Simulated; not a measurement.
# CaTiO3, r2SCAN +U with spin-orbit coupling: a self-consistent calculation at fixed positions

Program: an electronic-structure code (development build), plane waves with its own PAW datasets. The cell is a known structure type with other elements put in, at an estimated volume. It was generated, and needn't be a real material.

## Input

Lengths are in Å, energies in eV and positions fractional. Keys for the starting density, mixing and convergence are left out.

```yaml
crystal:
  lattice:
    - [3.900708, 0.0, 0.0]
    - [0.0, 3.900708, 0.0]
    - [0.0, 0.0, 3.900708]
  atoms:
    - { symbol: Ca, position: [0.0, 0.0, 0.0] }
    - { symbol: Ti, position: [0.5, 0.5, 0.5], spin: 1, spin_axis: [0.0, 0.0, 1.0] }
    - { symbol: O, position: [0.5, 0.5, 0.0] }
    - { symbol: O, position: [0.0, 0.5, 0.5] }
    - { symbol: O, position: [0.5, 0.0, 0.5] }
kpoints:
  mp_grid: { grid: [5, 5, 5], shift: [0.0, 0.0, 0.0] }
magnetization:
  noncollinear: true
  spin_orbit: true
scf:
  occupations: { method: fermi_dirac, width: 0.0432 }
hamiltonian:
  pseudopotentials: { kind: paw_fr }
  xc: r2scan
  hubbard:
    projectors: all-electron-ortho-atomic
    sites: [{ species: Ti, l: d, u_eff: 3.46 }]
basis:
  ecutwfc: 500
```

## Result

- Free energy: -6036.4749 eV per cell, -1207.2950 eV per atom (its zero depends on the PAW datasets)
- Energy extrapolated to zero smearing: -6036.4749 eV per cell
- Valence electrons: 40
- k-points at the start of the run: 18
- Spin: spinor wavefunctions, with every site's spin moment under 0.01 μB

Electrons near each atom are the smooth valence density's integral over a sphere (radii in Å: Ca 1.40, Ti 1.40, O 0.95). The spheres may overlap, only waves up to 11 Å⁻¹ are summed, and the values aren't ionic charges.

| Atom | Electrons |
|---|---|
| Ca 1 | 8.30 |
| Ti 2 | 11.93 |
| O 3 | 5.78 |
| O 4 | 5.78 |
| O 5 | 5.78 |

Eigenvalues of the Hubbard occupation matrices (spin and orbital together):

- Ti 2 3d: 0.16 0.16 0.16 0.16 0.16 0.16 0.29 0.29 0.29 0.29

Long-wave Fourier components of the smooth valence density, as its integral over the cell times exp(-iG·r), in electrons:

| h k l | d, Å | Re | Im |
|---|---|---|---|
| 0 0 1 | 3.901 | -6.88 | 0.00 |
| 0 1 0 | 3.901 | -6.88 | 0.00 |
| 1 0 0 | 3.901 | -6.88 | 0.00 |
| 0 1 1 | 2.758 | 7.46 | 0.00 |
| 0 1 -1 | 2.758 | 7.46 | 0.00 |
| 1 0 1 | 2.758 | 7.46 | 0.00 |
| 1 0 -1 | 2.758 | 7.46 | 0.00 |
| 1 1 0 | 2.758 | 7.46 | 0.00 |
| 1 -1 0 | 2.758 | 7.46 | 0.00 |
| 1 1 1 | 2.252 | 9.44 | 0.00 |
| 1 1 -1 | 2.252 | 9.44 | 0.00 |
| 1 -1 1 | 2.252 | 9.44 | 0.00 |
| 1 -1 -1 | 2.252 | 9.44 | 0.00 |
| 0 0 2 | 1.950 | 16.9 | 0.00 |

This state isn't known to be the ground state.
